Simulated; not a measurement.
# NiSnHf, r2SCAN: a self-consistent calculation at fixed positions

Program: an electronic-structure code (development build), plane waves with its own PAW datasets. The cell is a known structure type with other elements put in, at an estimated volume. It was generated, and needn't be a real material.

## Input

Lengths are in Å, energies in eV and positions fractional. Keys for the starting density, mixing and convergence are left out.

```yaml
crystal:
  lattice:
    - [0.0, 3.031705, 3.031705]
    - [3.031705, 0.0, 3.031705]
    - [3.031705, 3.031705, 0.0]
  atoms:
    - { symbol: Ni, position: [0.5, 0.5, 0.5] }
    - { symbol: Sn, position: [0.0, 0.0, 0.0] }
    - { symbol: Hf, position: [0.25, 0.25, 0.25] }
kpoints:
  mp_grid: { grid: [5, 5, 5], shift: [0.0, 0.0, 0.0] }
magnetization:
  spin_polarized: false
scf:
  occupations: { method: fermi_dirac, width: 0.0959 }
  lower_state_search: "off"
hamiltonian:
  pseudopotentials: { kind: paw }
  xc: r2scan
basis:
  ecutwfc: 500
```

## Result

- Free energy: -27615.6356 eV per cell, -9205.2119 eV per atom (its zero depends on the PAW datasets)
- Energy extrapolated to zero smearing: -27615.6096 eV per cell
- Valence electrons: 58
- k-points at the start of the run: 10
- Spin: not polarised

Electrons near each atom are the smooth valence density's integral over a sphere (radii in Å: Ni 1.38, Sn 1.40, Hf 1.40). The spheres may overlap, only waves up to 11 Å⁻¹ are summed, and the values aren't ionic charges.

| Atom | Electrons |
|---|---|
| Ni 1 | 17.72 |
| Sn 2 | 12.72 |
| Hf 3 | 24.42 |

Long-wave Fourier components of the smooth valence density, as its integral over the cell times exp(-iG·r), in electrons:

| h k l | d, Å | Re | Im |
|---|---|---|---|
| 0 0 1 | 3.501 | -5.35 | -19.0 |
| 0 1 0 | 3.501 | -5.35 | -19.0 |
| 1 0 0 | 3.501 | -5.35 | -19.0 |
| 1 1 1 | 3.501 | -5.35 | 19.0 |
| 0 1 1 | 3.032 | 4.41 | 0.00 |
| 1 0 1 | 3.032 | 4.41 | 0.00 |
| 1 1 0 | 3.032 | 4.41 | 0.00 |
| 0 1 -1 | 2.144 | 29.9 | 0.00 |
| 1 0 -1 | 2.144 | 29.9 | 0.00 |
| 1 1 2 | 2.144 | 29.9 | 0.00 |
| 1 -1 0 | 2.144 | 29.9 | 0.00 |
| 1 2 1 | 2.144 | 29.9 | 0.00 |
| 2 1 1 | 2.144 | 29.9 | 0.00 |
| 1 1 -1 | 1.828 | -5.12 | -10.8 |

This state isn't known to be the ground state.
